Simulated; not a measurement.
# Ti2Co4O8, PBE +U: a self-consistent calculation at fixed positions

Program: an electronic-structure code (development build), plane waves with its own PAW datasets. The cell is a known structure type with other elements put in, at an estimated volume. It was generated, and needn't be a real material.

## Input

Lengths are in Å, energies in eV and positions fractional. Keys for the starting density, mixing and convergence are left out.

```yaml
crystal:
  lattice:
    - [0.0, 4.0874548, 4.0874548]
    - [4.0874548, 0.0, 4.0874548]
    - [4.0874548, 4.0874548, 0.0]
  atoms:
    - { symbol: Ti, position: [0.0, 0.0, 0.0], spin: 1.0 }
    - { symbol: Ti, position: [0.25, 0.25, 0.25], spin: -1.0 }
    - { symbol: Co, position: [0.625, 0.625, 0.625], spin: 3.0 }
    - { symbol: Co, position: [0.125, 0.625, 0.625], spin: -3.0 }
    - { symbol: Co, position: [0.625, 0.625, 0.125], spin: 3.0 }
    - { symbol: Co, position: [0.625, 0.125, 0.625], spin: -3.0 }
    - { symbol: O, position: [0.3912, 0.3912, 0.3912], spin: 0.0 }
    - { symbol: O, position: [0.4236, 0.8588, 0.8588], spin: 0.0 }
    - { symbol: O, position: [0.3912, 0.3912, 0.8264], spin: 0.0 }
    - { symbol: O, position: [0.8588, 0.4236, 0.8588], spin: 0.0 }
    - { symbol: O, position: [0.8264, 0.3912, 0.3912], spin: 0.0 }
    - { symbol: O, position: [0.8588, 0.8588, 0.8588], spin: 0.0 }
    - { symbol: O, position: [0.3912, 0.8264, 0.3912], spin: 0.0 }
    - { symbol: O, position: [0.8588, 0.8588, 0.4236], spin: 0.0 }
kpoints:
  mp_grid: { grid: [4, 4, 4], shift: [0.0, 0.0, 0.0] }
magnetization:
  spin_polarized: true
scf:
  occupations: { method: fermi_dirac }
hamiltonian:
  pseudopotentials: { kind: paw }
  xc: pbe
  hubbard:
    projectors: atomic
    sites:
      - { species: Co, l: d, u: 2.81, j: 0.64 }
      - { species: Ti, l: d, u: 4.24, j: 0.87 }
basis:
  ecutwfc: 420
```

## Result

- Free energy: -30033.1178 eV per cell, -2145.2227 eV per atom (its zero depends on the PAW datasets)
- Energy extrapolated to zero smearing: -30033.0755 eV per cell
- Valence electrons: 140
- k-points at the start of the run: 18
- Spin: collinear
- Total spin moment of the cell: about -4.0 μB

Electrons near each atom are the smooth valence density's integral over a sphere (radii in Å: Ti 1.40, Co 1.39, O 0.95). The spheres may overlap, only waves up to 11 Å⁻¹ are summed, and the values aren't ionic charges. The spin moments are the program's own, from other spheres that don't overlap.

| Atom | Electrons | Spin moment, μB |
|---|---|---|
| Ti 1 | 11.38 | -0.96 |
| Ti 2 | 11.38 | -0.96 |
| Co 3 | 17.89 | -0.39 |
| Co 4 | 17.89 | -0.39 |
| Co 5 | 17.89 | -0.39 |
| Co 6 | 17.89 | -0.39 |
| O 7 | 5.77 | 0.07 |
| O 8 | 5.77 | 0.07 |
| O 9 | 5.77 | 0.07 |
| O 10 | 5.77 | 0.07 |
| O 11 | 5.77 | 0.07 |
| O 12 | 5.77 | 0.07 |
| O 13 | 5.77 | 0.07 |
| O 14 | 5.77 | 0.07 |

Long-wave Fourier components of the smooth valence density, as its integral over the cell times exp(-iG·r), in electrons:

| h k l | d, Å | Re | Im |
|---|---|---|---|
| 0 0 1 | 4.720 | -16.1 | 16.1 |
| 0 1 0 | 4.720 | -16.1 | 16.1 |
| 1 0 0 | 4.720 | -16.1 | 16.1 |
| 1 1 1 | 4.720 | -16.1 | -16.1 |
| 0 1 -1 | 2.890 | 15.6 | 0.00 |
| 1 0 -1 | 2.890 | 15.6 | 0.00 |
| 1 1 2 | 2.890 | 15.6 | 0.00 |
| 1 2 1 | 2.890 | 15.6 | 0.00 |
| 1 -1 0 | 2.890 | 15.6 | 0.00 |
| 2 1 1 | 2.890 | 15.6 | 0.00 |
| 0 1 2 | 2.465 | 21.0 | 21.0 |
| 0 2 1 | 2.465 | 21.0 | 21.0 |
| 1 0 2 | 2.465 | 21.0 | 21.0 |
| 1 2 2 | 2.465 | 21.0 | -21.0 |

This state isn't known to be the ground state.
